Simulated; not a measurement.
# Ir4Pb2P4, PBE: a self-consistent calculation at fixed positions

Program: an electronic-structure code (development build), plane waves with its own PAW datasets. The cell is a known structure type with other elements put in, at an estimated volume. It was generated, and needn't be a real material.

## Input

Lengths are in Å, energies in eV and positions fractional. Keys for the starting density, mixing and convergence are left out.

```yaml
crystal:
  lattice:
    - [3.144692, 0.0, 0.0]
    - [1.572346, -5.524636, 0.0]
    - [0.0, 0.0, -10.90051]
  atoms:
    - { symbol: Ir, position: [0.22403, 0.55194, 0.75] }
    - { symbol: Ir, position: [0.77597, 0.44806, 0.25] }
    - { symbol: Ir, position: [0.0, 0.0, 0.0] }
    - { symbol: Ir, position: [0.0, 0.0, 0.5] }
    - { symbol: Pb, position: [0.47665, 0.0467, 0.75] }
    - { symbol: Pb, position: [0.52335, 0.9533, 0.25] }
    - { symbol: P, position: [0.20138, 0.59724, 0.95605] }
    - { symbol: P, position: [0.79862, 0.40276, 0.45605] }
    - { symbol: P, position: [0.79862, 0.40276, 0.04395] }
    - { symbol: P, position: [0.20138, 0.59724, 0.54395] }
kpoints:
  mp_grid: { grid: [6, 3, 2], shift: [0.0, 0.0, 0.0] }
magnetization:
  spin_polarized: false
scf:
  occupations: { method: fermi_dirac }
  lower_state_search: "off"
hamiltonian:
  pseudopotentials: { kind: paw }
  xc: pbe
basis:
  ecutwfc: 420
```

## Result

- Free energy: -74575.0105 eV per cell, -7457.5011 eV per atom (its zero depends on the PAW datasets)
- Energy extrapolated to zero smearing: -74574.8614 eV per cell
- Valence electrons: 116
- k-points at the start of the run: 20
- Spin: not polarised

Electrons near each atom are the smooth valence density's integral over a sphere (radii in Å: Ir 1.40, Pb 1.40, P 1.39). The spheres may overlap, only waves up to 11 Å⁻¹ are summed, and the values aren't ionic charges.

| Atom | Electrons |
|---|---|
| Ir 1 | 16.05 |
| Ir 2 | 16.05 |
| Ir 3 | 15.98 |
| Ir 4 | 15.98 |
| Pb 5 | 11.97 |
| Pb 6 | 11.97 |
| P 7 | 5.39 |
| P 8 | 5.39 |
| P 9 | 5.39 |
| P 10 | 5.39 |

Long-wave Fourier components of the smooth valence density, as its integral over the cell times exp(-iG·r), in electrons:

| h k l | d, Å | Re | Im |
|---|---|---|---|
| 0 1 0 | 5.525 | 11.0 | 0.00 |
| 0 0 2 | 5.450 | -10.0 | 0.00 |
| 0 1 1 | 4.928 | -4.71 | 0.00 |
| 0 1 -1 | 4.928 | 4.71 | 0.00 |
| 0 1 2 | 3.880 | 22.4 | 0.00 |
| 0 1 -2 | 3.880 | 22.4 | 0.00 |
| 0 1 3 | 3.036 | -0.85 | 0.00 |
| 0 1 -3 | 3.036 | 0.85 | 0.00 |
| 1 0 0 | 3.025 | 10.5 | 0.00 |
| 1 1 0 | 3.025 | 10.6 | 0.00 |
| 1 0 1 | 2.914 | 22.9 | 0.00 |
| 1 0 -1 | 2.914 | -22.9 | 0.00 |
| 1 1 1 | 2.914 | -22.9 | 0.00 |
| 1 1 -1 | 2.914 | 22.9 | 0.00 |

This state isn't known to be the ground state.
